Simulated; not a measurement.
# RbZn4Si3, r2SCAN: a self-consistent calculation at fixed positions

Program: an electronic-structure code (development build), plane waves with its own PAW datasets. The cell is a crystal's, with a point defect. It was generated, and needn't be a real material.

## Input

Lengths are in Å, energies in eV and positions fractional. Keys for the starting density, mixing and convergence are left out.

```yaml
crystal:
  lattice:
    - [3.990711, -0.004851, 0.008426]
    - [-0.004851, 4.007972, -0.017197]
    - [0.020916, -0.04269, 9.918495]
  atoms:
    - { symbol: Rb, position: [0.037276, 0.020462, 0.49589] }
    - { symbol: Zn, position: [0.971239, 0.465354, 0.149167] }
    - { symbol: Si, position: [0.489883, 0.971911, 0.158506] }
    - { symbol: Zn, position: [0.901215, 0.477036, 0.856784] }
    - { symbol: Zn, position: [0.504159, 0.947999, 0.824313] }
    - { symbol: Si, position: [0.519096, 0.472533, 0.313921] }
    - { symbol: Zn, position: [0.437704, 0.395421, 0.753627] }
    - { symbol: Si, position: [0.984661, 0.972398, 0.013858] }
kpoints:
  mp_grid: { grid: [5, 5, 2], shift: [0.0, 0.5, 0.0] }
magnetization:
  spin_polarized: false
scf:
  occupations: { method: cold, width: 0.0123 }
  lower_state_search: "off"
hamiltonian:
  pseudopotentials: { kind: paw }
  xc: r2scan
basis:
  ecutwfc: 500
```

## Result

- Free energy: -18494.4233 eV per cell, -2311.8029 eV per atom (its zero depends on the PAW datasets)
- Energy extrapolated to zero smearing: -18494.4233 eV per cell
- Valence electrons: 69
- k-points at the start of the run: 26
- Spin: not polarised

Electrons near each atom are the smooth valence density's integral over a sphere (radii in Å: Rb 1.40, Zn 1.40, Si 1.40). The spheres may overlap, only waves up to 11 Å⁻¹ are summed, and the values aren't ionic charges.

| Atom | Electrons |
|---|---|
| Rb 1 | 7.50 |
| Zn 2 | 11.51 |
| Si 3 | 3.32 |
| Zn 4 | 11.66 |
| Zn 5 | 11.83 |
| Si 6 | 3.28 |
| Zn 7 | 11.99 |
| Si 8 | 3.57 |

Long-wave Fourier components of the smooth valence density, as its integral over the cell times exp(-iG·r), in electrons:

| h k l | d, Å | Re | Im |
|---|---|---|---|
| 0 0 1 | 9.918 | 15.3 | 14.8 |
| 0 0 2 | 4.959 | -15.9 | 8.52 |
| 0 1 0 | 4.008 | -10.1 | -6.67 |
| 1 0 0 | 3.991 | 2.29 | 2.94 |
| 0 1 -1 | 3.727 | -11.7 | -0.16 |
| 1 0 1 | 3.708 | 2.71 | -10.0 |
| 0 1 1 | 3.705 | -6.75 | 1.01 |
| 1 0 -1 | 3.697 | 1.67 | 21.3 |
| 0 0 3 | 3.306 | -29.1 | -10.1 |
| 0 1 -2 | 3.130 | 14.4 | 0.25 |
| 1 0 2 | 3.115 | 12.1 | -7.81 |
| 0 1 2 | 3.104 | 10.1 | 8.13 |
| 1 0 -2 | 3.103 | 19.0 | 8.92 |
| 1 -1 0 | 2.831 | -10.5 | -3.44 |

This state isn't known to be the ground state.
